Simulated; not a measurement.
# SrPb2Al2, a composed functional: a self-consistent calculation at fixed positions

Program: an electronic-structure code (development build), plane waves with its own PAW datasets. The cell is a crystal's, with a point defect. It was generated, and needn't be a real material.

## Input

Lengths are in Å, energies in eV and positions fractional. Keys for the starting density, mixing and convergence are left out.

```yaml
crystal:
  lattice:
    - [0.019412, 4.268165, 0.019941]
    - [4.617311, 0.019412, 0.021811]
    - [2.291, 2.118773, -5.591861]
  atoms:
    - { symbol: Sr, position: [0.40042, 0.426575, 0.228343] }
    - { symbol: Pb, position: [0.613515, 0.633316, 0.749971] }
    - { symbol: Pb, position: [0.004147, 0.989316, 0.998048] }
    - { symbol: Al, position: [0.746944, 0.26803, 0.501043] }
    - { symbol: Al, position: [0.248714, 0.747551, 0.498768] }
kpoints:
  mp_grid: { grid: [5, 4, 3], shift: [0.0, 0.5, 0.5] }
magnetization:
  spin_polarized: false
scf:
  occupations: { method: fermi_dirac }
  lower_state_search: "off"
hamiltonian:
  pseudopotentials: { kind: paw }
  xc: { exchange: rpw86, correlation: vwn5 }
basis:
  ecutwfc: 420
```

## Result

- Free energy: -28918.5252 eV per cell, -5783.7050 eV per atom (its zero depends on the PAW datasets)
- Energy extrapolated to zero smearing: -28918.4828 eV per cell
- Valence electrons: 44
- k-points at the start of the run: 30
- Spin: not polarised

Electrons near each atom are the smooth valence density's integral over a sphere (radii in Å: Sr 1.40, Pb 1.40, Al 1.40). The spheres may overlap, only waves up to 11 Å⁻¹ are summed, and the values aren't ionic charges.

| Atom | Electrons |
|---|---|
| Sr 1 | 8.56 |
| Pb 2 | 12.47 |
| Pb 3 | 12.09 |
| Al 4 | 2.28 |
| Al 5 | 2.34 |

Long-wave Fourier components of the smooth valence density, as its integral over the cell times exp(-iG·r), in electrons:

| h k l | d, Å | Re | Im |
|---|---|---|---|
| 0 0 1 | 5.612 | 8.59 | 3.85 |
| 0 1 0 | 4.284 | -2.81 | 5.19 |
| 0 1 1 | 4.256 | -0.95 | -0.48 |
| 1 0 0 | 4.001 | -2.73 | 2.36 |
| 1 0 1 | 3.977 | -0.99 | -2.86 |
| 1 1 1 | 3.148 | 19.1 | -1.06 |
| 1 -1 0 | 3.120 | 19.1 | 0.97 |
| 0 1 -1 | 2.921 | 14.2 | 1.03 |
| 0 1 2 | 2.893 | 15.2 | -1.76 |
| 1 0 -1 | 2.826 | 13.6 | 1.27 |
| 0 0 2 | 2.806 | -3.26 | -0.87 |
| 1 0 2 | 2.801 | 14.8 | -1.24 |
| 1 1 0 | 2.761 | 9.61 | -2.98 |
| 1 1 2 | 2.730 | 6.42 | 3.29 |

This state isn't known to be the ground state.
